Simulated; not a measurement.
# Rh2LaGe2, PBE: a self-consistent calculation at fixed positions

Program: an electronic-structure code (development build), plane waves with its own PAW datasets. The cell is a known structure type with other elements put in, then strained and with its atoms displaced. It was generated, and needn't be a real material.

## Input

Lengths are in Å, energies in eV and positions fractional. Keys for the starting density, mixing and convergence are left out.

```yaml
crystal:
  lattice:
    - [0.002264, 4.279484, -0.060702]
    - [4.321417, 0.002264, 0.052901]
    - [2.095762, 2.216697, -5.287349]
  atoms:
    - { symbol: Rh, position: [0.805072, 0.260967, 0.4887] }
    - { symbol: Rh, position: [0.226553, 0.773627, 0.486447] }
    - { symbol: La, position: [0.970727, 0.993343, 0.000591] }
    - { symbol: Ge, position: [0.418267, 0.346938, 0.226048] }
    - { symbol: Ge, position: [0.647262, 0.656102, 0.749519] }
kpoints:
  mp_grid: { grid: [5, 5, 4], shift: [0.5, 0.5, 0.5] }
magnetization:
  spin_polarized: false
scf:
  occupations: { method: fermi_dirac }
  lower_state_search: "off"
hamiltonian:
  pseudopotentials: { kind: paw }
  xc: pbe
basis:
  ecutwfc: 420
```

## Result

- Free energy: -27649.4655 eV per cell, -5529.8931 eV per atom (its zero depends on the PAW datasets)
- Energy extrapolated to zero smearing: -27649.4091 eV per cell
- Valence electrons: 73
- k-points at the start of the run: 50
- Spin: not polarised

Electrons near each atom are the smooth valence density's integral over a sphere (radii in Å: Rh 1.40, La 1.40, Ge 1.40). The spheres may overlap, only waves up to 11 Å⁻¹ are summed, and the values aren't ionic charges.

| Atom | Electrons |
|---|---|
| Rh 1 | 16.30 |
| Rh 2 | 16.31 |
| La 3 | 8.20 |
| Ge 4 | 13.27 |
| Ge 5 | 13.26 |

Long-wave Fourier components of the smooth valence density, as its integral over the cell times exp(-iG·r), in electrons:

| h k l | d, Å | Re | Im |
|---|---|---|---|
| 0 0 1 | 5.281 | -19.6 | -2.17 |
| 0 1 0 | 4.034 | -5.53 | 0.26 |
| 1 0 1 | 4.005 | -16.4 | 3.28 |
| 0 1 1 | 3.965 | -14.1 | -1.03 |
| 1 0 0 | 3.926 | -4.24 | 3.86 |
| 1 1 1 | 3.042 | 1.85 | 1.00 |
| 1 -1 0 | 3.038 | 1.70 | -3.32 |
| 0 1 -1 | 2.763 | 16.8 | -0.91 |
| 1 0 2 | 2.757 | 20.3 | 0.28 |
| 0 1 2 | 2.697 | 11.5 | 1.28 |
| 1 0 -1 | 2.681 | 9.01 | -1.59 |
| 1 -1 1 | 2.677 | 18.3 | 2.45 |
| 0 0 2 | 2.640 | 4.24 | 0.19 |
| 1 1 2 | 2.639 | 26.2 | -0.60 |

This state isn't known to be the ground state.
